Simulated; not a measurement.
# I6Cs2Ge2, a composed functional: a self-consistent calculation at fixed positions

Program: an electronic-structure code (development build), plane waves with its own PAW datasets. The cell is strained, with displaced atoms. It was generated, and needn't be a real material.

## Input

Lengths are in Å, energies in eV and positions fractional. Keys for the starting density, mixing and convergence are left out.

```yaml
crystal:
  lattice:
    - [4.032738, 7.025032, 0.012012]
    - [-4.165513, 2.424201, 3.467257]
    - [4.147168, -2.396012, 6.893598]
  atoms:
    - { symbol: I, position: [0.990724, 0.043974, 0.508306] }
    - { symbol: I, position: [0.508101, 0.970969, 0.998598] }
    - { symbol: I, position: [0.27298, 0.498914, 0.241185] }
    - { symbol: I, position: [0.740031, 0.507514, 0.7219] }
    - { symbol: I, position: [0.2306, 0.469195, 0.735747] }
    - { symbol: I, position: [0.738438, 0.503211, 0.235884] }
    - { symbol: Cs, position: [0.007877, 0.029364, 0.972272] }
    - { symbol: Cs, position: [0.496515, 0.960319, 0.506729] }
    - { symbol: Ge, position: [0.991293, 0.547625, 0.533353] }
    - { symbol: Ge, position: [0.492824, 0.544074, 0.021249] }
kpoints:
  mp_grid: { grid: [3, 3, 2], shift: [0.0, 0.5, 0.5] }
magnetization:
  spin_polarized: false
scf:
  occupations: { method: cold, width: 0.0457 }
  lower_state_search: "off"
hamiltonian:
  pseudopotentials: { kind: paw }
  xc: { exchange: { b88: 0.55, rpbe: 0.45 }, correlation: lda }
basis:
  ecutwfc: 420
```

## Result

- Free energy: -65727.0021 eV per cell, -6572.7002 eV per atom (its zero depends on the PAW datasets)
- Energy extrapolated to zero smearing: -65727.0021 eV per cell
- Valence electrons: 148
- k-points at the start of the run: 9
- Spin: not polarised

Electrons near each atom are the smooth valence density's integral over a sphere (radii in Å: I 1.40, Cs 1.40, Ge 1.40). The spheres may overlap, only waves up to 11 Å⁻¹ are summed, and the values aren't ionic charges.

| Atom | Electrons |
|---|---|
| I 1 | 15.18 |
| I 2 | 15.22 |
| I 3 | 15.21 |
| I 4 | 15.22 |
| I 5 | 15.21 |
| I 6 | 15.19 |
| Cs 7 | 6.70 |
| Cs 8 | 6.70 |
| Ge 9 | 12.71 |
| Ge 10 | 12.83 |

Long-wave Fourier components of the smooth valence density, as its integral over the cell times exp(-iG·r), in electrons:

| h k l | d, Å | Re | Im |
|---|---|---|---|
| 0 0 1 | 8.393 | -1.85 | 3.29 |
| 1 0 0 | 8.100 | -2.47 | 1.54 |
| 0 1 0 | 5.936 | -40.9 | 4.15 |
| 1 0 -1 | 5.830 | -40.9 | -11.9 |
| 1 0 1 | 5.827 | -40.9 | 7.39 |
| 0 1 1 | 4.885 | 3.82 | 5.42 |
| 0 1 -1 | 4.809 | -0.54 | 2.07 |
| 1 1 0 | 4.801 | -1.50 | -8.17 |
| 1 -1 0 | 4.775 | 5.68 | 9.20 |
| 0 0 2 | 4.197 | 6.06 | -17.7 |
| 1 1 1 | 4.191 | 5.98 | -11.9 |
| 1 -1 -1 | 4.175 | 5.03 | 9.46 |
| 1 1 -1 | 4.144 | 6.02 | 5.47 |
| 1 -1 1 | 4.127 | 6.08 | 3.03 |

This state isn't known to be the ground state.
